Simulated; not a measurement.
# In4Se8Mn2, a composed functional: a self-consistent calculation at fixed positions

Program: an electronic-structure code (development build), plane waves with its own PAW datasets. The cell is a slab in vacuum. It was generated, and needn't be a real material.

## Input

Lengths are in Å, energies in eV and positions fractional. Keys for the starting density, mixing and convergence are left out.

```yaml
crystal:
  lattice:
    - [7.986565, 0.0, 0.0]
    - [4.051534, -6.775224, 0.0]
    - [0.0, 0.0, 22.43980524]
  atoms:
    - { symbol: In, position: [0.703017, 0.688479, 0.38059885], spin: 0.0 }
    - { symbol: In, position: [0.204579, 0.6024, 0.37879117], spin: 0.0 }
    - { symbol: In, position: [0.668236, 0.168372, 0.38195607], spin: 0.0 }
    - { symbol: In, position: [0.817632, 0.804763, 0.53584512], spin: 0.0 }
    - { symbol: Se, position: [0.63513, 0.666492, 0.59725856], spin: 0.0 }
    - { symbol: Se, position: [0.478591, 0.973778, 0.45308684], spin: 0.0 }
    - { symbol: Se, position: [0.636375, 0.096759, 0.58915631], spin: 0.0 }
    - { symbol: Se, position: [0.183933, 0.105982, 0.61958264], spin: 0.0 }
    - { symbol: Se, position: [0.117816, 0.656692, 0.62120883], spin: 0.0 }
    - { symbol: Se, position: [0.979307, 0.939848, 0.46412354], spin: 0.0 }
    - { symbol: Se, position: [0.515329, 0.491624, 0.44946496], spin: 0.0 }
    - { symbol: Se, position: [0.943524, 0.515124, 0.45322002], spin: 0.0 }
    - { symbol: Mn, position: [0.146415, 0.148774, 0.4755415], spin: 4.5 }
    - { symbol: Mn, position: [0.509212, 0.442954, 0.57508462], spin: 4.5 }
kpoints:
  mp_grid: { grid: [3, 3, 1], shift: [0.0, 0.5, 0.0] }
magnetization:
  spin_polarized: true
scf:
  occupations: { method: fermi_dirac }
hamiltonian:
  pseudopotentials: { kind: paw }
  xc: { exchange: { rpbe: 0.62, rpw86: 0.38 }, correlation: lda }
efield:
  axis: 3
  dipole_correction: true
basis:
  ecutwfc: 420
```

## Result

- Free energy: -74775.1486 eV per cell, -5341.0820 eV per atom (its zero depends on the PAW datasets)
- Energy extrapolated to zero smearing: -74774.9611 eV per cell
- Valence electrons: 210
- k-points at the start of the run: 5
- Spin: collinear

Electrons near each atom are the smooth valence density's integral over a sphere (radii in Å: In 1.40, Se 1.40, Mn 1.40). The spheres may overlap, only waves up to 11 Å⁻¹ are summed, and the values aren't ionic charges. The spin moments are the program's own, from other spheres that don't overlap.

| Atom | Electrons | Spin moment, μB |
|---|---|---|
| In 1 | 11.54 | -0.05 |
| In 2 | 11.35 | -0.03 |
| In 3 | 11.35 | -0.04 |
| In 4 | 11.61 | 0.02 |
| Se 5 | 14.88 | -0.17 |
| Se 6 | 15.14 | -0.08 |
| Se 7 | 15.11 | -0.10 |
| Se 8 | 14.51 | 0.84 |
| Se 9 | 14.72 | -0.25 |
| Se 10 | 15.06 | -0.05 |
| Se 11 | 15.00 | -0.13 |
| Se 12 | 15.24 | -0.05 |
| Mn 13 | 14.01 | 3.82 |
| Mn 14 | 13.91 | 3.69 |

Long-wave Fourier components of the smooth valence density, as its integral over the cell times exp(-iG·r), in electrons:

| h k l | d, Å | Re | Im |
|---|---|---|---|
| 0 0 1 | 22.440 | -179 | 2.78 |
| 0 0 2 | 11.220 | 102 | -2.04 |
| 0 0 3 | 7.480 | -16.2 | -4.91 |
| 1 1 0 | 6.906 | -6.24 | 11.6 |
| 1 0 0 | 6.854 | -9.82 | 15.4 |
| 0 1 0 | 6.775 | -1.63 | 18.3 |
| 1 1 1 | 6.601 | 8.41 | -7.35 |
| 1 1 -1 | 6.601 | 3.57 | -7.89 |
| 1 0 1 | 6.556 | 15.7 | -15.0 |
| 1 0 -1 | 6.556 | 0.24 | -14.7 |
| 0 1 1 | 6.486 | -0.47 | -8.99 |
| 0 1 -1 | 6.486 | -1.07 | -19.4 |
| 1 1 2 | 5.881 | -5.68 | -3.10 |
| 1 1 -2 | 5.881 | -5.14 | -0.45 |

This state isn't known to be the ground state.
